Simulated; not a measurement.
# CaKNa2F6, PBE: a self-consistent calculation at fixed positions

Program: an electronic-structure code (development build), plane waves with its own PAW datasets. The cell is a known structure type with other elements put in, at an estimated volume. It was generated, and needn't be a real material.

## Input

Lengths are in Å, energies in eV and positions fractional. Keys for the starting density, mixing and convergence are left out.

```yaml
crystal:
  lattice:
    - [0.0, 4.219473, 4.219473]
    - [4.219473, 0.0, 4.219473]
    - [4.219473, 4.219473, 0.0]
  atoms:
    - { symbol: Ca, position: [0.0, 0.0, 0.0] }
    - { symbol: K, position: [0.5, 0.5, 0.5] }
    - { symbol: Na, position: [0.25, 0.25, 0.25] }
    - { symbol: Na, position: [0.75, 0.75, 0.75] }
    - { symbol: F, position: [0.773, 0.227, 0.227] }
    - { symbol: F, position: [0.227, 0.773, 0.227] }
    - { symbol: F, position: [0.227, 0.773, 0.773] }
    - { symbol: F, position: [0.773, 0.227, 0.773] }
    - { symbol: F, position: [0.227, 0.227, 0.773] }
    - { symbol: F, position: [0.773, 0.773, 0.227] }
kpoints:
  mp_grid: { grid: [4, 4, 4], shift: [0.0, 0.0, 0.0] }
magnetization:
  spin_polarized: false
scf:
  occupations: { method: fermi_dirac }
  lower_state_search: "off"
hamiltonian:
  pseudopotentials: { kind: paw }
  xc: pbe
basis:
  ecutwfc: 420
```

## Result

- Free energy: -11182.9514 eV per cell, -1118.2951 eV per atom (its zero depends on the PAW datasets)
- Energy extrapolated to zero smearing: -11182.8483 eV per cell
- Valence electrons: 79
- k-points at the start of the run: 8
- Spin: not polarised

Electrons near each atom are the smooth valence density's integral over a sphere (radii in Å: Ca 1.40, K 1.40, Na 1.40, F 0.96). The spheres may overlap, only waves up to 11 Å⁻¹ are summed, and the values aren't ionic charges.

| Atom | Electrons |
|---|---|
| Ca 1 | 10.39 |
| K 2 | 8.14 |
| Na 3 | 8.06 |
| Na 4 | 8.06 |
| F 5 | 6.71 |
| F 6 | 6.71 |
| F 7 | 6.71 |
| F 8 | 6.71 |
| F 9 | 6.71 |
| F 10 | 6.71 |

Long-wave Fourier components of the smooth valence density, as its integral over the cell times exp(-iG·r), in electrons:

| h k l | d, Å | Re | Im |
|---|---|---|---|
| 0 0 1 | 4.872 | 6.35 | 0.00 |
| 0 1 0 | 4.872 | 6.35 | 0.00 |
| 1 0 0 | 4.872 | 6.35 | 0.00 |
| 1 1 1 | 4.872 | 6.35 | 0.00 |
| 0 1 1 | 4.220 | 12.1 | 0.00 |
| 1 0 1 | 4.220 | 12.1 | 0.00 |
| 1 1 0 | 4.220 | 12.1 | 0.00 |
| 0 1 -1 | 2.984 | 13.9 | 0.00 |
| 1 0 -1 | 2.984 | 13.9 | 0.00 |
| 1 1 2 | 2.984 | 13.9 | 0.00 |
| 1 2 1 | 2.984 | 13.9 | 0.00 |
| 1 -1 0 | 2.984 | 13.9 | 0.00 |
| 2 1 1 | 2.984 | 13.9 | 0.00 |
| 0 1 2 | 2.544 | -0.67 | 0.00 |

This state isn't known to be the ground state.
